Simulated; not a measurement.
# O2NaNi, r2SCAN: a self-consistent calculation at fixed positions

Program: an electronic-structure code (development build), plane waves with its own PAW datasets. The cell is a known structure type with other elements put in, at an estimated volume. It was generated, and needn't be a real material.

## Input

Lengths are in Å, energies in eV and positions fractional. Keys for the starting density, mixing and convergence are left out.

```yaml
crystal:
  lattice:
    - [0.0, 2.80456908, 0.0]
    - [2.76044118, -1.40228454, 0.0]
    - [-0.55870762, 1.40228454, -5.21222355]
  atoms:
    - { symbol: O, position: [0.278, 0.761, 0.205] }
    - { symbol: O, position: [0.722, 0.239, 0.795] }
    - { symbol: Na, position: [0.5, 0.5, 0.5] }
    - { symbol: Ni, position: [0.0, 0.0, 0.0] }
kpoints:
  mp_grid: { grid: [7, 7, 4], shift: [0.0, 0.5, 0.5] }
magnetization:
  spin_polarized: false
scf:
  occupations: { method: fermi_dirac }
  lower_state_search: "off"
hamiltonian:
  pseudopotentials: { kind: paw }
  xc: r2scan
basis:
  ecutwfc: 500
```

## Result

- Free energy: -8470.9848 eV per cell, -2117.7462 eV per atom (its zero depends on the PAW datasets)
- Energy extrapolated to zero smearing: -8470.9295 eV per cell
- Valence electrons: 39
- k-points at the start of the run: 98
- Spin: not polarised

Electrons near each atom are the smooth valence density's integral over a sphere (radii in Å: O 0.95, Na 1.40, Ni 1.38). The spheres may overlap, only waves up to 11 Å⁻¹ are summed, and the values aren't ionic charges.

| Atom | Electrons |
|---|---|
| O 1 | 5.67 |
| O 2 | 5.67 |
| Na 3 | 8.64 |
| Ni 4 | 18.16 |

Long-wave Fourier components of the smooth valence density, as its integral over the cell times exp(-iG·r), in electrons:

| h k l | d, Å | Re | Im |
|---|---|---|---|
| 0 0 1 | 5.212 | 11.2 | 0.00 |
| 0 1 0 | 2.745 | 7.00 | 0.00 |
| 0 0 2 | 2.606 | 11.9 | 0.00 |
| 0 1 -1 | 2.543 | 11.1 | 0.00 |
| 1 0 0 | 2.456 | 4.69 | 0.00 |
| 1 -1 1 | 2.456 | 4.69 | 0.00 |
| 1 0 1 | 2.402 | 10.5 | 0.00 |
| 1 -1 0 | 2.402 | 10.5 | 0.00 |
| 0 1 1 | 2.328 | 24.6 | 0.00 |
| 1 0 -1 | 2.076 | 22.0 | 0.00 |
| 1 -1 2 | 2.076 | 22.0 | 0.00 |
| 0 1 -2 | 1.999 | 1.65 | 0.00 |
| 1 0 2 | 1.983 | 2.87 | 0.00 |
| 1 -1 -1 | 1.983 | 2.87 | 0.00 |

This state isn't known to be the ground state.
